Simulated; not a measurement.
# V2Zr2Se2, r2SCAN: a self-consistent calculation at fixed positions

Program: an electronic-structure code (development build), plane waves with its own PAW datasets. The cell is a known structure type with other elements put in, then strained and with its atoms displaced. It was generated, and needn't be a real material.

## Input

Lengths are in Å, energies in eV and positions fractional. Keys for the starting density, mixing and convergence are left out.

```yaml
crystal:
  lattice:
    - [3.943515, 0.005992, -0.056604]
    - [0.005992, 3.886717, 0.042595]
    - [-0.110481, 0.083137, 7.550598]
  atoms:
    - { symbol: V, position: [0.988432, 0.017116, 0.997034] }
    - { symbol: V, position: [0.521757, 0.491884, 0.000539] }
    - { symbol: Zr, position: [0.50927, 0.02241, 0.62842] }
    - { symbol: Zr, position: [0.997492, 0.505174, 0.359776] }
    - { symbol: Se, position: [0.497659, 0.990282, 0.263264] }
    - { symbol: Se, position: [0.016057, 0.505236, 0.757483] }
kpoints:
  mp_grid: { grid: [5, 5, 3], shift: [0.5, 0.5, 0.5] }
magnetization:
  spin_polarized: false
scf:
  occupations: { method: methfessel_paxton, width: 0.0165 }
  lower_state_search: "off"
hamiltonian:
  pseudopotentials: { kind: paw }
  xc: r2scan
basis:
  ecutwfc: 500
```

## Result

- Free energy: -25183.6963 eV per cell, -4197.2827 eV per atom (its zero depends on the PAW datasets)
- Energy extrapolated to zero smearing: -25183.6962 eV per cell
- Valence electrons: 82
- k-points at the start of the run: 38
- Spin: not polarised

Electrons near each atom are the smooth valence density's integral over a sphere (radii in Å: V 1.40, Zr 1.40, Se 1.40). The spheres may overlap, only waves up to 11 Å⁻¹ are summed, and the values aren't ionic charges.

| Atom | Electrons |
|---|---|
| V 1 | 12.08 |
| V 2 | 12.07 |
| Zr 3 | 9.90 |
| Zr 4 | 9.91 |
| Se 5 | 15.25 |
| Se 6 | 15.23 |

Long-wave Fourier components of the smooth valence density, as its integral over the cell times exp(-iG·r), in electrons:

| h k l | d, Å | Re | Im |
|---|---|---|---|
| 0 0 1 | 7.547 | 9.45 | -0.31 |
| 1 0 0 | 3.942 | 0.02 | 1.23 |
| 0 1 0 | 3.886 | -0.14 | -1.24 |
| 0 0 2 | 3.773 | -6.70 | 3.38 |
| 1 0 -1 | 3.537 | 1.19 | -11.8 |
| 0 1 1 | 3.486 | -0.69 | -14.1 |
| 1 0 1 | 3.453 | 2.78 | 15.0 |
| 0 1 -1 | 3.424 | -3.12 | 12.1 |
| 1 1 0 | 2.772 | -15.5 | 0.80 |
| 1 0 -2 | 2.766 | -1.13 | -7.16 |
| 1 -1 0 | 2.763 | -15.8 | 0.42 |
| 0 1 2 | 2.737 | -0.15 | -11.3 |
| 1 0 2 | 2.687 | -0.45 | 12.3 |
| 0 1 -2 | 2.678 | 1.81 | 6.57 |

This state isn't known to be the ground state.
